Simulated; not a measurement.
# O6Ir2Ca2, a composed functional: a self-consistent calculation at fixed positions

Program: an electronic-structure code (development build), plane waves with its own PAW datasets. The cell is strained, with displaced atoms. It was generated, and needn't be a real material.

## Input

Lengths are in Å, energies in eV and positions fractional. Keys for the starting density, mixing and convergence are left out.

```yaml
crystal:
  lattice:
    - [3.176194, -0.004681, -0.016725]
    - [1.59543, -4.963603, 0.087536]
    - [0.038785, 0.141936, -7.250435]
  atoms:
    - { symbol: O, position: [0.656515, 0.725668, 0.935695] }
    - { symbol: O, position: [0.390738, 0.224805, 0.445525] }
    - { symbol: O, position: [0.220714, 0.285685, 0.018565] }
    - { symbol: O, position: [0.620509, 0.797623, 0.544335] }
    - { symbol: O, position: [0.976033, 0.123817, 0.770796] }
    - { symbol: O, position: [0.092973, 0.870712, 0.273017] }
    - { symbol: Ir, position: [0.982356, 0.028287, 0.984351] }
    - { symbol: Ir, position: [0.05206, 0.998534, 0.514001] }
    - { symbol: Ca, position: [0.271437, 0.486582, 0.770724] }
    - { symbol: Ca, position: [0.750946, 0.515108, 0.266244] }
kpoints:
  mp_grid: { grid: [6, 4, 3], shift: [0.0, 0.5, 0.0] }
magnetization:
  spin_polarized: false
scf:
  occupations: { method: fermi_dirac }
  lower_state_search: "off"
hamiltonian:
  pseudopotentials: { kind: paw }
  xc: { exchange: { rpbe: 0.7, slater: 0.3 }, correlation: pbesol }
basis:
  ecutwfc: 420
```

## Result

- Free energy: -30690.6510 eV per cell, -3069.0651 eV per atom (its zero depends on the PAW datasets)
- Energy extrapolated to zero smearing: -30690.5800 eV per cell
- Valence electrons: 90
- k-points at the start of the run: 36
- Spin: not polarised

Electrons near each atom are the smooth valence density's integral over a sphere (radii in Å: O 0.95, Ir 1.40, Ca 1.40). The spheres may overlap, only waves up to 11 Å⁻¹ are summed, and the values aren't ionic charges.

| Atom | Electrons |
|---|---|
| O 1 | 5.63 |
| O 2 | 5.74 |
| O 3 | 5.87 |
| O 4 | 5.87 |
| O 5 | 6.10 |
| O 6 | 5.77 |
| Ir 7 | 17.28 |
| Ir 8 | 17.27 |
| Ca 9 | 8.78 |
| Ca 10 | 8.58 |

Long-wave Fourier components of the smooth valence density, as its integral over the cell times exp(-iG·r), in electrons:

| h k l | d, Å | Re | Im |
|---|---|---|---|
| 0 0 1 | 7.246 | 0.24 | 4.01 |
| 0 1 0 | 4.958 | 19.5 | -2.07 |
| 0 1 -1 | 4.168 | -7.59 | -5.99 |
| 0 1 1 | 4.020 | -1.47 | -1.32 |
| 0 0 2 | 3.623 | 16.5 | 8.85 |
| 1 1 0 | 3.028 | 11.9 | -7.40 |
| 1 0 0 | 3.022 | 18.2 | -4.24 |
| 0 1 -2 | 2.981 | 22.9 | -1.50 |
| 0 1 2 | 2.873 | 24.1 | -3.93 |
| 1 0 1 | 2.811 | 9.18 | 2.81 |
| 1 1 -1 | 2.795 | 3.88 | -1.23 |
| 1 1 1 | 2.792 | -4.30 | 1.01 |
| 1 0 -1 | 2.767 | 0.93 | 1.16 |
| 0 2 0 | 2.479 | 10.2 | -1.25 |

This state isn't known to be the ground state.
